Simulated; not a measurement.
# O, r2SCAN: a self-consistent calculation at fixed positions

Program: an electronic-structure code (development build), plane waves with its own PAW datasets. The system is an isolated atom, molecule or cluster in a periodic box.

## Input

Lengths are in Å, energies in eV and positions fractional. Keys for the starting density, mixing and convergence are left out.

```yaml
crystal:
  lattice:
    - [9.326228, 0.0, 0.0]
    - [0.0, 9.206248, 0.0]
    - [0.0, 0.0, 10.418801]
  atoms:
    - { symbol: O, position: [0.290713, 0.621095, 0.981244] }
kpoints:
  mp_grid: { grid: [1, 1, 1], shift: [0.0, 0.0, 0.0] }
magnetization:
  spin_polarized: false
scf:
  occupations: { method: fermi_dirac }
  lower_state_search: "off"
hamiltonian:
  pseudopotentials: { kind: paw }
  xc: r2scan
basis:
  ecutwfc: 500
```

## Result

- Free energy: -560.6442 eV per cell, -560.6442 eV per atom (its zero depends on the PAW datasets)
- Energy extrapolated to zero smearing: -560.4532 eV per cell
- Valence electrons: 6
- k-points at the start of the run: 1
- Spin: not polarised

Electrons near each atom are the smooth valence density's integral over a sphere (radii in Å: O 0.95). The spheres may overlap, only waves up to 11 Å⁻¹ are summed, and the values aren't ionic charges.

| Atom | Electrons |
|---|---|
| O 1 | 5.02 |

Long-wave Fourier components of the smooth valence density, as its integral over the cell times exp(-iG·r), in electrons:

| h k l | d, Å | Re | Im |
|---|---|---|---|
| 0 0 1 | 10.419 | 5.77 | 0.68 |
| 1 0 0 | 9.326 | -1.46 | -5.57 |
| 0 1 0 | 9.206 | -4.17 | 3.97 |
| 1 0 1 | 6.949 | -0.77 | -5.53 |
| 1 0 -1 | 6.949 | -2.04 | -5.20 |
| 0 1 1 | 6.899 | -4.46 | 3.34 |
| 0 1 -1 | 6.899 | -3.56 | 4.29 |
| 1 1 0 | 6.552 | 4.70 | 2.91 |
| 1 -1 0 | 6.552 | -2.68 | 4.84 |
| 1 1 1 | 5.546 | 4.20 | 3.34 |
| 1 1 -1 | 5.546 | 4.86 | 2.27 |
| 1 -1 1 | 5.546 | -3.13 | 4.36 |
| 1 -1 -1 | 5.546 | -2.03 | 4.97 |
| 0 0 2 | 5.209 | 5.14 | 1.24 |

This state isn't known to be the ground state.
